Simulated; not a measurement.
# Rb2Br5W, a composed functional: a self-consistent calculation at fixed positions

Program: an electronic-structure code (development build), plane waves with its own PAW datasets. The cell is a crystal's, with a point defect. It was generated, and needn't be a real material.

## Input

Lengths are in Å, energies in eV and positions fractional. Keys for the starting density, mixing and convergence are left out.

```yaml
crystal:
  lattice:
    - [0.090093, 5.06082, 5.123394]
    - [5.20585, 0.048365, 5.165122]
    - [5.192012, 5.088711, 0.062203]
  atoms:
    - { symbol: Rb, position: [0.252289, 0.28911, 0.23988] }
    - { symbol: Rb, position: [0.777216, 0.741225, 0.746955] }
    - { symbol: Br, position: [0.234942, 0.785006, 0.250636] }
    - { symbol: Br, position: [0.24227, 0.782645, 0.786651] }
    - { symbol: Br, position: [0.749036, 0.245466, 0.733582] }
    - { symbol: Br, position: [0.303575, 0.221306, 0.737224] }
    - { symbol: Br, position: [0.737893, 0.759847, 0.287455] }
    - { symbol: W, position: [0.964001, 0.000683, 0.013383] }
kpoints:
  mp_grid: { grid: [3, 3, 3], shift: [0.5, 0.5, 0.0] }
magnetization:
  spin_polarized: false
scf:
  occupations: { method: gaussian, width: 0.0193 }
  lower_state_search: "off"
hamiltonian:
  pseudopotentials: { kind: paw }
  xc: { exchange: r2scan, correlation: pbesol }
basis:
  ecutwfc: 500
```

## Result

- Free energy: -30981.5582 eV per cell, -3872.6948 eV per atom (its zero depends on the PAW datasets)
- Energy extrapolated to zero smearing: -30981.5571 eV per cell
- Valence electrons: 67
- k-points at the start of the run: 14
- Spin: not polarised

Electrons near each atom are the smooth valence density's integral over a sphere (radii in Å: Rb 1.40, Br 1.40, W 1.40). The spheres may overlap, only waves up to 11 Å⁻¹ are summed, and the values aren't ionic charges.

| Atom | Electrons |
|---|---|
| Rb 1 | 7.46 |
| Rb 2 | 7.46 |
| Br 3 | 6.17 |
| Br 4 | 6.33 |
| Br 5 | 6.18 |
| Br 6 | 6.13 |
| Br 7 | 6.24 |
| W 8 | 12.40 |

Long-wave Fourier components of the smooth valence density, as its integral over the cell times exp(-iG·r), in electrons:

| h k l | d, Å | Re | Im |
|---|---|---|---|
| 1 1 1 | 5.972 | 13.5 | 6.48 |
| 0 1 0 | 5.897 | 13.3 | 5.62 |
| 0 0 1 | 5.877 | 10.7 | 4.83 |
| 1 0 0 | 5.834 | 10.8 | -3.10 |
| 0 1 1 | 5.153 | 13.6 | 1.32 |
| 1 1 0 | 5.112 | 2.80 | 4.31 |
| 1 0 1 | 5.050 | 2.68 | -1.93 |
| 1 2 1 | 3.666 | 15.2 | 1.02 |
| 1 1 2 | 3.634 | 15.5 | -0.31 |
| 2 1 1 | 3.600 | 6.61 | 1.13 |
| 1 0 -1 | 3.593 | 15.1 | 0.67 |
| 0 1 -1 | 3.586 | 7.21 | -0.49 |
| 1 -1 0 | 3.580 | 14.3 | -1.41 |
| 1 2 2 | 3.131 | 4.04 | -1.69 |

This state isn't known to be the ground state.
